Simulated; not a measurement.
# Be5Au, a composed functional: a self-consistent calculation at fixed positions

Program: an electronic-structure code (development build), plane waves with its own PAW datasets. The cell is a known structure type with other elements put in, at an estimated volume, with no exact symmetry. It was generated, and needn't be a real material.

## Input

Lengths are in Å, energies in eV and positions fractional. Keys for the starting density, mixing and convergence are left out.

```yaml
crystal:
  lattice:
    - [0.00943442, 3.10154904, 3.07343373]
    - [2.97144276, 0.01175504, 3.07111312]
    - [2.95141011, 3.07919577, 0.03178769]
  atoms:
    - { symbol: Be, position: [0.604409, 0.66716, 0.607297] }
    - { symbol: Be, position: [0.142468, 0.602846, 0.623068] }
    - { symbol: Be, position: [0.621375, 0.640618, 0.12126] }
    - { symbol: Be, position: [0.632329, 0.111761, 0.636284] }
    - { symbol: Au, position: [0.007331, 0.986453, 0.004403] }
    - { symbol: Be, position: [0.228363, 0.256418, 0.24463] }
kpoints:
  mp_grid: { grid: [5, 5, 5], shift: [0.5, 0.0, 0.0] }
magnetization:
  spin_polarized: false
scf:
  occupations: { method: fermi_dirac }
  lower_state_search: "off"
hamiltonian:
  pseudopotentials: { kind: paw }
  xc:
    exchange: { pbe: { weight: 1.0, kappa: 0.505, mu: 0.2741 } }
    correlation: pbe
basis:
  ecutwfc: 420
```

## Result

- Free energy: -13677.2357 eV per cell, -2279.5393 eV per atom (its zero depends on the PAW datasets)
- Energy extrapolated to zero smearing: -13677.2206 eV per cell
- Valence electrons: 29
- k-points at the start of the run: 63
- Spin: not polarised

Electrons near each atom are the smooth valence density's integral over a sphere (radii in Å: Be 1.31, Au 1.40). The spheres may overlap, only waves up to 11 Å⁻¹ are summed, and the values aren't ionic charges.

| Atom | Electrons |
|---|---|
| Be 1 | 2.51 |
| Be 2 | 2.46 |
| Be 3 | 2.49 |
| Be 4 | 2.48 |
| Au 5 | 18.20 |
| Be 6 | 1.93 |

Long-wave Fourier components of the smooth valence density, as its integral over the cell times exp(-iG·r), in electrons:

| h k l | d, Å | Re | Im |
|---|---|---|---|
| 1 1 1 | 3.520 | 11.8 | -0.32 |
| 1 0 0 | 3.505 | 11.8 | -0.27 |
| 0 1 0 | 3.503 | 12.0 | 1.77 |
| 0 0 1 | 3.471 | 11.8 | 0.08 |
| 1 0 1 | 3.084 | 11.5 | -0.97 |
| 1 1 0 | 3.056 | 11.1 | 0.41 |
| 0 1 1 | 2.957 | 11.0 | 0.68 |
| 2 1 1 | 2.183 | 8.25 | -0.26 |
| 0 1 -1 | 2.159 | 8.03 | 0.82 |
| 1 -1 0 | 2.138 | 7.88 | -0.83 |
| 1 2 1 | 2.135 | 7.93 | 0.79 |
| 1 1 2 | 2.131 | 7.92 | -0.12 |
| 1 0 -1 | 2.115 | 7.83 | -0.10 |
| 2 0 1 | 1.857 | 6.00 | -0.80 |

This state isn't known to be the ground state.
